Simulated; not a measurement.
# K2Se4Nb2, r2SCAN with spin-orbit coupling: a self-consistent calculation at fixed positions

Program: an electronic-structure code (development build), plane waves with its own PAW datasets. The cell matches entry 1538427 of the Crystallography Open Database, at 0.998 times its volume per atom.

## Input

Lengths are in Å, energies in eV and positions fractional. Keys for the starting density, mixing and convergence are left out.

```yaml
crystal:
  lattice:
    - [3.477419, 0.0, 0.0]
    - [-1.73871, 3.011535, 0.0]
    - [0.0, 0.0, 17.027363]
  atoms:
    - { symbol: K, position: [0.0, 0.0, 0.0] }
    - { symbol: K, position: [0.0, 0.0, 0.5] }
    - { symbol: Se, position: [0.3333, 0.6667, 0.152] }
    - { symbol: Se, position: [0.6666, 0.3333, 0.652] }
    - { symbol: Se, position: [0.3333, 0.6667, 0.348] }
    - { symbol: Se, position: [0.6667, 0.3334, 0.848] }
    - { symbol: Nb, position: [0.0, 0.0, 0.25], spin: 1, spin_axis: [0.0, 0.0, 1.0] }
    - { symbol: Nb, position: [0.0, 0.0, 0.75], spin: 1, spin_axis: [0.0, 0.0, 1.0] }
kpoints:
  mp_grid: { grid: [6, 6, 1], shift: [0.0, 0.0, 0.0] }
magnetization:
  noncollinear: true
  spin_orbit: true
scf:
  occupations: { method: fermi_dirac }
hamiltonian:
  pseudopotentials: { kind: paw_fr }
  xc: r2scan
basis:
  ecutwfc: 500
```

## Result

- Free energy: -34108.9591 eV per cell, -4263.6199 eV per atom (its zero depends on the PAW datasets)
- Energy extrapolated to zero smearing: -34108.9564 eV per cell
- Valence electrons: 108
- k-points at the start of the run: 21
- Spin: spinor wavefunctions, with every site's spin moment under 0.01 μB

Electrons near each atom are the smooth valence density's integral over a sphere (radii in Å: K 1.40, Se 1.40, Nb 1.40). The spheres may overlap, only waves up to 11 Å⁻¹ are summed, and the values aren't ionic charges.

| Atom | Electrons |
|---|---|
| K 1 | 7.88 |
| K 2 | 7.88 |
| Se 3 | 15.25 |
| Se 4 | 15.25 |
| Se 5 | 15.25 |
| Se 6 | 15.25 |
| Nb 7 | 11.38 |
| Nb 8 | 11.38 |

Long-wave Fourier components of the smooth valence density, as its integral over the cell times exp(-iG·r), in electrons:

| h k l | d, Å | Re | Im |
|---|---|---|---|
| 0 0 2 | 8.514 | -27.7 | 0.00 |
| 0 0 4 | 4.257 | -9.95 | 0.00 |
| 0 1 0 | 3.011 | 1.79 | 0.00 |
| 1 0 0 | 3.011 | 1.79 | 0.00 |
| 1 -1 0 | 3.011 | 1.78 | -0.01 |
| 0 1 1 | 2.966 | 30.6 | 0.00 |
| 0 1 -1 | 2.966 | -30.6 | 0.01 |
| 1 0 1 | 2.966 | -30.6 | 0.00 |
| 1 0 -1 | 2.966 | 30.6 | 0.01 |
| 1 -1 1 | 2.966 | 30.6 | 0.01 |
| 1 -1 -1 | 2.966 | -30.6 | -0.01 |
| 0 1 2 | 2.839 | 3.95 | -0.01 |
| 0 1 -2 | 2.839 | 3.95 | 0.00 |
| 1 0 2 | 2.839 | 3.95 | 0.01 |

This state isn't known to be the ground state.
